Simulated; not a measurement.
# Os2Hf2, PBE with spin-orbit coupling: a self-consistent calculation at fixed positions

Program: an electronic-structure code (development build), plane waves with its own PAW datasets. The cell is strained, with displaced atoms. It was generated, and needn't be a real material.

## Input

Lengths are in Å, energies in eV and positions fractional. Keys for the starting density, mixing and convergence are left out.

```yaml
crystal:
  lattice:
    - [6.565408, 0.015648, 0.03131]
    - [0.007824, 3.282588, -0.010968]
    - [0.015655, -0.010968, 3.30205]
  atoms:
    - { symbol: Os, position: [0.255117, 0.534791, 0.488015] }
    - { symbol: Os, position: [0.741788, 0.497573, 0.496026] }
    - { symbol: Hf, position: [0.008751, 0.017139, 0.990598] }
    - { symbol: Hf, position: [0.503434, 0.01603, 0.014192] }
kpoints:
  mp_grid: { grid: [3, 6, 5], shift: [0.0, 0.5, 0.0] }
magnetization:
  noncollinear: true
  spin_orbit: true
scf:
  occupations: { method: fermi_dirac, width: 0.0576 }
hamiltonian:
  pseudopotentials: { kind: paw_fr }
  xc: pbe
basis:
  ecutwfc: 420
```

## Result

- Free energy: -54310.2194 eV per cell, -13577.5549 eV per atom (its zero depends on the PAW datasets)
- Energy extrapolated to zero smearing: -54310.2165 eV per cell
- Valence electrons: 84
- k-points at the start of the run: 45
- Spin: spinor wavefunctions, with every site's spin moment under 0.01 μB

Electrons near each atom are the smooth valence density's integral over a sphere (radii in Å: Os 1.40, Hf 1.40). The spheres may overlap, only waves up to 11 Å⁻¹ are summed, and the values aren't ionic charges.

| Atom | Electrons |
|---|---|
| Os 1 | 14.87 |
| Os 2 | 14.84 |
| Hf 3 | 24.09 |
| Hf 4 | 24.20 |

Long-wave Fourier components of the smooth valence density, as its integral over the cell times exp(-iG·r), in electrons:

| h k l | d, Å | Re | Im |
|---|---|---|---|
| 1 0 0 | 6.565 | -1.22 | -0.79 |
| 0 0 1 | 3.302 | 16.9 | -1.57 |
| 2 0 0 | 3.283 | 16.9 | -3.22 |
| 0 1 0 | 3.283 | 17.0 | -1.83 |
| 1 0 1 | 2.961 | 0.38 | 2.00 |
| 1 1 0 | 2.942 | 2.72 | -0.94 |
| 1 0 -1 | 2.939 | 1.11 | -3.16 |
| 1 -1 0 | 2.930 | -1.34 | -0.60 |
| 2 0 1 | 2.339 | 41.5 | -1.68 |
| 0 1 -1 | 2.336 | 41.1 | -4.50 |
| 2 1 0 | 2.327 | 40.7 | -6.15 |
| 0 1 1 | 2.320 | 41.0 | -4.02 |
| 2 0 -1 | 2.317 | 41.0 | -2.12 |
| 2 -1 0 | 2.316 | 41.1 | 2.36 |

This state isn't known to be the ground state.
